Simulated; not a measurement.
# S6Sn, r2SCAN: a self-consistent calculation at fixed positions

Program: an electronic-structure code (development build), plane waves with its own PAW datasets. The system is an isolated atom, molecule or cluster in a periodic box.

## Input

Lengths are in Å, energies in eV and positions fractional. Keys for the starting density, mixing and convergence are left out.

```yaml
crystal:
  lattice:
    - [14.818563, 0.0, 0.0]
    - [0.0, 14.818563, 0.0]
    - [0.0, 0.0, 14.818563]
  atoms:
    - { symbol: S, position: [0.378800841, 0.449629344, 0.388443507] }
    - { symbol: S, position: [0.483022686, 0.369853116, 0.611556493] }
    - { symbol: S, position: [0.395778155, 0.579776228, 0.611556493] }
    - { symbol: S, position: [0.604221845, 0.420223772, 0.388443507] }
    - { symbol: S, position: [0.516977314, 0.630146884, 0.388443507] }
    - { symbol: Sn, position: [0.5, 0.5, 0.5] }
    - { symbol: S, position: [0.621199159, 0.550370656, 0.611556493] }
kpoints:
  mp_grid: { grid: [1, 1, 1], shift: [0.0, 0.0, 0.0] }
magnetization:
  spin_polarized: false
scf:
  occupations: { method: fermi_dirac, width: 0.037 }
  lower_state_search: "off"
hamiltonian:
  pseudopotentials: { kind: paw }
  xc: r2scan
basis:
  ecutwfc: 500
```

## Result

- Free energy: -11462.2617 eV per cell, -1637.4660 eV per atom (its zero depends on the PAW datasets)
- Energy extrapolated to zero smearing: -11462.1907 eV per cell
- Valence electrons: 50
- k-points at the start of the run: 1
- Spin: not polarised

Electrons near each atom are the smooth valence density's integral over a sphere (radii in Å: S 1.32, Sn 1.40). The spheres may overlap, only waves up to 11 Å⁻¹ are summed, and the values aren't ionic charges.

| Atom | Electrons |
|---|---|
| S 1 | 4.88 |
| S 2 | 4.88 |
| S 3 | 4.88 |
| S 4 | 4.88 |
| S 5 | 4.88 |
| Sn 6 | 12.22 |
| S 7 | 4.88 |

Long-wave Fourier components of the smooth valence density, as its integral over the cell times exp(-iG·r), in electrons:

| h k l | d, Å | Re | Im |
|---|---|---|---|
| 0 0 1 | 14.819 | -40.0 | 0.00 |
| 0 1 0 | 14.819 | -42.6 | 0.00 |
| 1 0 0 | 14.819 | -42.6 | 0.00 |
| 0 1 1 | 10.478 | 34.1 | 0.00 |
| 0 1 -1 | 10.478 | 35.0 | 0.00 |
| 1 0 1 | 10.478 | 34.7 | 0.00 |
| 1 0 -1 | 10.478 | 34.4 | 0.00 |
| 1 1 0 | 10.478 | 36.2 | 0.00 |
| 1 -1 0 | 10.478 | 36.2 | 0.00 |
| 1 1 1 | 8.556 | -30.2 | 0.00 |
| 1 1 -1 | 8.556 | -29.3 | 0.00 |
| 1 -1 1 | 8.556 | -28.6 | 0.00 |
| 1 -1 -1 | 8.556 | -30.9 | 0.00 |
| 0 0 2 | 7.409 | 17.5 | 0.00 |

This state isn't known to be the ground state.
